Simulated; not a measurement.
# Yb2Se2, r2SCAN +U: a self-consistent calculation at fixed positions

Program: an electronic-structure code (development build), plane waves with its own PAW datasets. The cell matches entry 1539487 of the Crystallography Open Database, at 0.964 times its volume per atom.

## Input

Lengths are in Å, energies in eV and positions fractional. Keys for the starting density, mixing and convergence are left out.

```yaml
crystal:
  lattice:
    - [0.0, 2.9299042, 2.9299042]
    - [2.9299042, 0.0, 2.9299042]
    - [5.85980841, 5.85980841, 0.0]
  atoms:
    - { symbol: Yb, position: [0.5, 0.5, 0.25], spin: 1.0 }
    - { symbol: Yb, position: [0.5, 0.5, 0.75], spin: 1.0 }
    - { symbol: Se, position: [0.0, 0.0, 0.0], spin: 0.0 }
    - { symbol: Se, position: [0.0, 0.0, 0.5], spin: 0.0 }
kpoints:
  mp_grid: { grid: [5, 5, 3], shift: [0.5, 0.5, 0.0] }
magnetization:
  spin_polarized: true
scf:
  occupations: { method: fermi_dirac }
  lower_state_search: "off"
hamiltonian:
  pseudopotentials: { kind: paw }
  xc: r2scan
  hubbard:
    projectors: all-electron-ortho-atomic
    sites: [{ species: Yb, l: f, u_eff: 6.94 }]
basis:
  ecutwfc: 500
```

## Result

- Free energy: -38576.3468 eV per cell, -9644.0867 eV per atom (its zero depends on the PAW datasets)
- Energy extrapolated to zero smearing: -38576.3467 eV per cell
- Valence electrons: 80
- k-points at the start of the run: 24
- Spin: collinear, with every site's spin moment under 0.01 μB

Electrons near each atom are the smooth valence density's integral over a sphere (radii in Å: Yb 1.40, Se 1.40). The spheres may overlap, only waves up to 11 Å⁻¹ are summed, and the values aren't ionic charges.

| Atom | Electrons |
|---|---|
| Yb 1 | 22.16 |
| Yb 2 | 22.16 |
| Se 3 | 15.24 |
| Se 4 | 15.24 |

Long-wave Fourier components of the smooth valence density, as its integral over the cell times exp(-iG·r), in electrons:

| h k l | d, Å | Re | Im |
|---|---|---|---|
| 0 0 2 | 3.383 | -11.7 | 0.00 |
| 0 1 0 | 3.383 | -11.7 | 0.00 |
| 1 0 0 | 3.383 | -11.7 | 0.00 |
| 1 1 2 | 3.383 | -11.7 | 0.00 |
| 0 1 2 | 2.930 | 54.3 | 0.00 |
| 1 1 0 | 2.930 | 54.3 | 0.00 |
| 1 0 2 | 2.930 | 54.3 | 0.00 |
| 0 1 -2 | 2.072 | 41.0 | 0.00 |
| 1 0 -2 | 2.072 | 41.0 | 0.00 |
| 1 1 4 | 2.072 | 41.0 | 0.00 |
| 1 2 2 | 2.072 | 41.0 | 0.00 |
| 2 1 2 | 2.072 | 41.0 | 0.00 |
| 1 -1 0 | 2.072 | 41.0 | 0.00 |
| 1 1 -2 | 1.767 | -7.29 | 0.00 |

This state isn't known to be the ground state.
